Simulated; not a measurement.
# Ta5Sb4, PBE: a self-consistent calculation at fixed positions

Program: an electronic-structure code (development build), plane waves with its own PAW datasets. The cell is strained, with displaced atoms. It was generated, and needn't be a real material.

## Input

Lengths are in Å, energies in eV and positions fractional. Keys for the starting density, mixing and convergence are left out.

```yaml
crystal:
  lattice:
    - [0.003468, 0.001977, 3.455188]
    - [5.030911, -4.974932, 1.729747]
    - [5.013944, 4.961433, -1.719727]
  atoms:
    - { symbol: Ta, position: [0.997113, 0.999226, 0.001747] }
    - { symbol: Ta, position: [0.313331, 0.055624, 0.674983] }
    - { symbol: Ta, position: [0.363049, 0.317354, 0.060141] }
    - { symbol: Ta, position: [0.685825, 0.942889, 0.313247] }
    - { symbol: Ta, position: [0.632363, 0.681812, 0.940527] }
    - { symbol: Sb, position: [0.069401, 0.238283, 0.345375] }
    - { symbol: Sb, position: [0.281228, 0.654583, 0.247027] }
    - { symbol: Sb, position: [0.946319, 0.762385, 0.647115] }
    - { symbol: Sb, position: [0.715656, 0.347916, 0.753104] }
kpoints:
  mp_grid: { grid: [6, 3, 3], shift: [0.5, 0.5, 0.0] }
magnetization:
  spin_polarized: false
scf:
  occupations: { method: fermi_dirac }
  lower_state_search: "off"
hamiltonian:
  pseudopotentials: { kind: paw }
  xc: pbe
basis:
  ecutwfc: 420
```

## Result

- Free energy: -75599.5098 eV per cell, -8399.9455 eV per atom (its zero depends on the PAW datasets)
- Energy extrapolated to zero smearing: -75599.4545 eV per cell
- Valence electrons: 125
- k-points at the start of the run: 27
- Spin: not polarised

Electrons near each atom are the smooth valence density's integral over a sphere (radii in Å: Ta 1.40, Sb 1.40). The spheres may overlap, only waves up to 11 Å⁻¹ are summed, and the values aren't ionic charges.

| Atom | Electrons |
|---|---|
| Ta 1 | 11.46 |
| Ta 2 | 11.47 |
| Ta 3 | 11.44 |
| Ta 4 | 11.53 |
| Ta 5 | 11.41 |
| Sb 6 | 13.57 |
| Sb 7 | 13.50 |
| Sb 8 | 13.54 |
| Sb 9 | 13.47 |

Long-wave Fourier components of the smooth valence density, as its integral over the cell times exp(-iG·r), in electrons:

| h k l | d, Å | Re | Im |
|---|---|---|---|
| 0 1 0 | 7.074 | 10.1 | 0.24 |
| 0 0 1 | 7.055 | 7.84 | -0.90 |
| 0 1 1 | 5.022 | -7.01 | -0.75 |
| 0 1 -1 | 4.969 | -6.72 | 0.29 |
| 0 2 0 | 3.537 | -17.4 | 0.34 |
| 0 0 2 | 3.528 | -17.3 | -1.27 |
| 1 1 0 | 3.269 | 3.00 | 0.34 |
| 1 0 -1 | 3.265 | 6.60 | 0.97 |
| 1 0 0 | 3.265 | 5.63 | -0.93 |
| 1 1 -1 | 3.262 | 2.36 | -1.17 |
| 0 2 1 | 3.176 | -2.93 | 0.60 |
| 0 1 2 | 3.170 | 10.2 | -0.40 |
| 0 2 -1 | 3.149 | 12.1 | -0.21 |
| 0 1 -2 | 3.144 | -1.16 | 1.35 |

This state isn't known to be the ground state.
